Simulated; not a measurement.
# Zn6Cr2N8, a composed functional: a self-consistent calculation at fixed positions

Program: an electronic-structure code (development build), plane waves with its own PAW datasets. The cell is a known structure type with other elements put in, at an estimated volume. It was generated, and needn't be a real material.

## Input

Lengths are in Å, energies in eV and positions fractional. Keys for the starting density, mixing and convergence are left out.

```yaml
crystal:
  lattice:
    - [6.51914, 0.0, 0.0]
    - [0.0, 5.647134, 0.0]
    - [0.0, 0.0, 5.287282]
  atoms:
    - { symbol: Zn, position: [0.2512, 0.8455, 0.6592] }
    - { symbol: Zn, position: [0.2488, 0.1545, 0.1592] }
    - { symbol: Zn, position: [0.7488, 0.8455, 0.6592] }
    - { symbol: Zn, position: [0.7512, 0.1545, 0.1592] }
    - { symbol: Zn, position: [0.0, 0.3205, 0.6775] }
    - { symbol: Zn, position: [0.5, 0.6795, 0.1775] }
    - { symbol: Cr, position: [0.0, 0.674, 0.16] }
    - { symbol: Cr, position: [0.5, 0.326, 0.66] }
    - { symbol: "N", position: [0.752, 0.842, 0.025] }
    - { symbol: "N", position: [0.748, 0.158, 0.525] }
    - { symbol: "N", position: [0.248, 0.842, 0.025] }
    - { symbol: "N", position: [0.252, 0.158, 0.525] }
    - { symbol: "N", position: [0.0, 0.295, 0.104] }
    - { symbol: "N", position: [0.5, 0.705, 0.604] }
    - { symbol: "N", position: [0.0, 0.68, 0.59] }
    - { symbol: "N", position: [0.5, 0.32, 0.09] }
kpoints:
  mp_grid: { grid: [3, 3, 4], shift: [0.0, 0.0, 0.0] }
magnetization:
  spin_polarized: false
scf:
  occupations: { method: fermi_dirac }
  lower_state_search: "off"
hamiltonian:
  pseudopotentials: { kind: paw }
  xc: { exchange: r2scan, correlation: pbesol }
basis:
  ecutwfc: 500
```

## Result

- Free energy: -29837.8212 eV per cell, -1864.8638 eV per atom (its zero depends on the PAW datasets)
- Energy extrapolated to zero smearing: -29837.7665 eV per cell
- Valence electrons: 140
- k-points at the start of the run: 12
- Spin: not polarised

Electrons near each atom are the smooth valence density's integral over a sphere (radii in Å: Zn 1.40, Cr 1.40, N 1.02). The spheres may overlap, only waves up to 11 Å⁻¹ are summed, and the values aren't ionic charges.

| Atom | Electrons |
|---|---|
| Zn 1 | 12.48 |
| Zn 2 | 12.48 |
| Zn 3 | 12.48 |
| Zn 4 | 12.48 |
| Zn 5 | 11.46 |
| Zn 6 | 11.46 |
| Cr 7 | 13.25 |
| Cr 8 | 13.25 |
| N 9 | 4.88 |
| N 10 | 4.88 |
| N 11 | 4.88 |
| N 12 | 4.88 |
| N 13 | 4.89 |
| N 14 | 4.89 |
| N 15 | 4.80 |
| N 16 | 4.80 |

Long-wave Fourier components of the smooth valence density, as its integral over the cell times exp(-iG·r), in electrons:

| h k l | d, Å | Re | Im |
|---|---|---|---|
| 0 1 0 | 5.647 | 7.20 | 0.00 |
| 1 1 0 | 4.268 | 0.00 | 1.41 |
| 1 -1 0 | 4.268 | 0.00 | -1.41 |
| 1 0 1 | 4.106 | 3.08 | -1.89 |
| 1 0 -1 | 4.106 | 3.08 | 1.89 |
| 0 1 1 | 3.860 | -1.61 | 1.74 |
| 0 1 -1 | 3.860 | 1.61 | 1.74 |
| 1 1 1 | 3.321 | -0.23 | 0.22 |
| 1 1 -1 | 3.321 | -0.23 | -0.22 |
| 1 -1 1 | 3.321 | -0.23 | 0.22 |
| 1 -1 -1 | 3.321 | -0.23 | -0.22 |
| 2 0 0 | 3.260 | 1.87 | 0.00 |
| 0 2 0 | 2.824 | -47.3 | 0.00 |
| 2 1 0 | 2.823 | -45.3 | 0.00 |

This state isn't known to be the ground state.
